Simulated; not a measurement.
# Sn3AlGe4, r2SCAN: a self-consistent calculation at fixed positions

Program: an electronic-structure code (development build), plane waves with its own PAW datasets. The cell is a known structure type with other elements put in, then strained and with its atoms displaced. It was generated, and needn't be a real material.

## Input

Lengths are in Å, energies in eV and positions fractional. Keys for the starting density, mixing and convergence are left out.

```yaml
crystal:
  lattice:
    - [3.892618, -0.000793, 0.004203]
    - [-0.002132, 10.452703, -0.009933]
    - [0.004174, -0.003671, 3.868301]
  atoms:
    - { symbol: Sn, position: [0.014682, 0.313592, 0.004225] }
    - { symbol: Sn, position: [0.990913, 0.694315, 0.011954] }
    - { symbol: Al, position: [0.484453, 0.504031, 0.482311] }
    - { symbol: Ge, position: [0.505266, 0.224668, 0.474302] }
    - { symbol: Ge, position: [0.491504, 0.789347, 0.5073] }
    - { symbol: Ge, position: [0.996089, 0.10383, 0.484315] }
    - { symbol: Ge, position: [0.025623, 0.892813, 0.507069] }
    - { symbol: Sn, position: [0.498801, 0.997212, 0.024977] }
kpoints:
  mp_grid: { grid: [5, 2, 5], shift: [0.0, 0.5, 0.5] }
magnetization:
  spin_polarized: false
scf:
  occupations: { method: fermi_dirac }
  lower_state_search: "off"
hamiltonian:
  pseudopotentials: { kind: paw }
  xc: r2scan
basis:
  ecutwfc: 500
```

## Result

- Free energy: -35860.6179 eV per cell, -4482.5772 eV per atom (its zero depends on the PAW datasets)
- Energy extrapolated to zero smearing: -35860.5677 eV per cell
- Valence electrons: 101
- k-points at the start of the run: 25
- Spin: not polarised

Electrons near each atom are the smooth valence density's integral over a sphere (radii in Å: Sn 1.40, Al 1.40, Ge 1.40). The spheres may overlap, only waves up to 11 Å⁻¹ are summed, and the values aren't ionic charges.

| Atom | Electrons |
|---|---|
| Sn 1 | 12.20 |
| Sn 2 | 12.20 |
| Al 3 | 1.66 |
| Ge 4 | 13.28 |
| Ge 5 | 13.51 |
| Ge 6 | 13.56 |
| Ge 7 | 13.78 |
| Sn 8 | 12.35 |

Long-wave Fourier components of the smooth valence density, as its integral over the cell times exp(-iG·r), in electrons:

| h k l | d, Å | Re | Im |
|---|---|---|---|
| 0 1 0 | 10.453 | 27.5 | 0.52 |
| 0 2 0 | 5.226 | -19.8 | 3.21 |
| 1 0 0 | 3.893 | 8.59 | -2.24 |
| 0 0 1 | 3.868 | -15.4 | -4.48 |
| 1 -1 0 | 3.648 | -3.81 | -1.34 |
| 1 1 0 | 3.647 | -2.15 | -0.75 |
| 0 1 -1 | 3.630 | -15.2 | 1.78 |
| 0 1 1 | 3.626 | -20.4 | -1.50 |
| 0 3 0 | 3.484 | 4.46 | 0.62 |
| 1 -2 0 | 3.123 | -1.23 | 1.22 |
| 1 2 0 | 3.121 | 4.81 | -1.38 |
| 0 2 -1 | 3.112 | 11.0 | -1.07 |
| 0 2 1 | 3.106 | 6.43 | -0.61 |
| 1 0 1 | 2.747 | 7.90 | 2.15 |

This state isn't known to be the ground state.
